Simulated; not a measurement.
# AgTi, a composed functional: a self-consistent calculation at fixed positions

Program: an electronic-structure code (development build), plane waves with its own PAW datasets. The cell matches entry 1509561 of the Crystallography Open Database, at 0.973 times its volume per atom.

## Input

Lengths are in Å, energies in eV and positions fractional. Keys for the starting density, mixing and convergence are left out.

```yaml
crystal:
  lattice:
    - [2.87599, 0.0, 0.0]
    - [0.0, 2.87599, 0.0]
    - [0.0, 0.0, 4.040459]
  atoms:
    - { symbol: Ag, position: [0.0, 0.0, 0.0] }
    - { symbol: Ti, position: [0.5, 0.5, 0.5] }
kpoints:
  mp_grid: { grid: [4, 4, 3], shift: [0, 0, 0] }
magnetization:
  spin_polarized: false
scf:
  occupations: { method: fermi_dirac }
hamiltonian:
  pseudopotentials: { kind: paw }
  xc:
    exchange: hjs_pbesol
    correlation: pbesol
    exx: { coeff: 0.28, omega: 0.233 }
basis:
  ecutwfc: 420
```

## Result

The hybrid ran on the mesh above. Its free energy and density were then corrected to a 6×6×5 mesh, by adding the change that a PBEsol run showed between the two meshes.

- Free energy: -10027.9340 eV per cell, -5013.9670 eV per atom (its zero depends on the PAW datasets)
- Valence electrons: 31
- k-points at the start of the run: 12
- Spin: not polarised

Electrons near each atom are the smooth valence density's integral over a sphere (radii in Å: Ag 1.40, Ti 1.40). The spheres may overlap, only waves up to 11 Å⁻¹ are summed, and the values aren't ionic charges.

| Atom | Electrons |
|---|---|
| Ag 1 | 18.36 |
| Ti 2 | 10.77 |

Long-wave Fourier components of the smooth valence density, as the integral over the cell of the density times exp(-iG·r), in electrons:

| h k l | d, Å | Re | Im |
|---|---|---|---|
| 0 0 1 | 4.040 | 6.13 | 0.00 |
| 0 1 0 | 2.876 | 5.38 | 0.00 |
| 1 0 0 | 2.876 | 5.38 | 0.00 |
| 0 1 1 | 2.343 | 15.8 | 0.00 |
| 0 1 -1 | 2.343 | 15.8 | 0.00 |
| 1 0 1 | 2.343 | 15.8 | 0.00 |
| 1 0 -1 | 2.343 | 15.8 | 0.00 |
| 1 1 0 | 2.034 | 13.3 | 0.00 |
| 1 -1 0 | 2.034 | 13.3 | 0.00 |
| 0 0 2 | 2.020 | 13.4 | 0.00 |
| 1 1 1 | 1.817 | 2.99 | 0.00 |
| 1 1 -1 | 1.817 | 2.99 | 0.00 |
| 1 -1 1 | 1.817 | 2.99 | 0.00 |
| 1 -1 -1 | 1.817 | 2.99 | 0.00 |

This state isn't known to be the ground state.
